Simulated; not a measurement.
# O8W2Ir2, PBE with spin-orbit coupling: a self-consistent calculation at fixed positions

Program: an electronic-structure code (development build), plane waves with its own PAW datasets. The cell is a known structure type with other elements put in, at an estimated volume. It was generated, and needn't be a real material.

## Input

Lengths are in Å, energies in eV and positions fractional. Keys for the starting density, mixing and convergence are left out.

```yaml
crystal:
  lattice:
    - [4.784786, 0.0, 0.0]
    - [0.0, 5.82734, 0.0]
    - [0.0, 0.0, 5.073422]
  atoms:
    - { symbol: O, position: [0.254, 0.3757, 0.3939] }
    - { symbol: O, position: [0.746, 0.3757, 0.1061] }
    - { symbol: O, position: [0.746, 0.6243, 0.6061] }
    - { symbol: O, position: [0.254, 0.6243, 0.8939] }
    - { symbol: W, position: [0.0, 0.1773, 0.25] }
    - { symbol: W, position: [0.0, 0.8227, 0.75] }
    - { symbol: O, position: [0.2176, 0.108, 0.9321] }
    - { symbol: O, position: [0.7824, 0.108, 0.5679] }
    - { symbol: O, position: [0.7824, 0.892, 0.0679] }
    - { symbol: O, position: [0.2176, 0.892, 0.4321] }
    - { symbol: Ir, position: [0.5, 0.6712, 0.25] }
    - { symbol: Ir, position: [0.5, 0.3288, 0.75] }
kpoints:
  mp_grid: { grid: [4, 3, 4], shift: [0.0, 0.0, 0.0] }
magnetization:
  noncollinear: true
  spin_orbit: true
scf:
  occupations: { method: gaussian, width: 0.087 }
hamiltonian:
  pseudopotentials: { kind: paw_fr }
  xc: pbe
basis:
  ecutwfc: 420
```

## Result

- Free energy: -49288.0775 eV per cell, -4107.3398 eV per atom (its zero depends on the PAW datasets)
- Energy extrapolated to zero smearing: -49288.0664 eV per cell
- Valence electrons: 110
- k-points at the start of the run: 20
- Spin: spinor wavefunctions, with every site's spin moment under 0.01 μB

Electrons near each atom are the smooth valence density's integral over a sphere (radii in Å: O 0.95, W 1.40, Ir 1.40). The spheres may overlap, only waves up to 11 Å⁻¹ are summed, and the values aren't ionic charges.

| Atom | Electrons |
|---|---|
| O 1 | 5.74 |
| O 2 | 5.74 |
| O 3 | 5.74 |
| O 4 | 5.74 |
| W 5 | 13.31 |
| W 6 | 13.31 |
| O 7 | 5.74 |
| O 8 | 5.74 |
| O 9 | 5.74 |
| O 10 | 5.74 |
| Ir 11 | 15.82 |
| Ir 12 | 15.82 |

Long-wave Fourier components of the smooth valence density, as its integral over the cell times exp(-iG·r), in electrons:

| h k l | d, Å | Re | Im |
|---|---|---|---|
| 0 1 0 | 5.827 | -2.12 | 0.00 |
| 1 0 0 | 4.785 | -2.39 | 0.00 |
| 0 1 1 | 3.826 | 1.44 | 0.00 |
| 0 1 -1 | 3.826 | -1.44 | 0.00 |
| 1 1 0 | 3.698 | 22.1 | 0.00 |
| 1 -1 0 | 3.698 | 22.1 | 0.00 |
| 1 1 1 | 2.988 | -29.0 | 0.00 |
| 1 1 -1 | 2.988 | 28.8 | 0.00 |
| 1 -1 1 | 2.988 | 29.0 | 0.00 |
| 1 -1 -1 | 2.988 | -28.8 | 0.00 |
| 0 2 0 | 2.914 | -15.2 | 0.00 |
| 0 0 2 | 2.537 | -14.1 | 0.00 |
| 0 2 1 | 2.527 | -6.94 | 0.00 |
| 0 2 -1 | 2.527 | 6.94 | 0.00 |

This state isn't known to be the ground state.
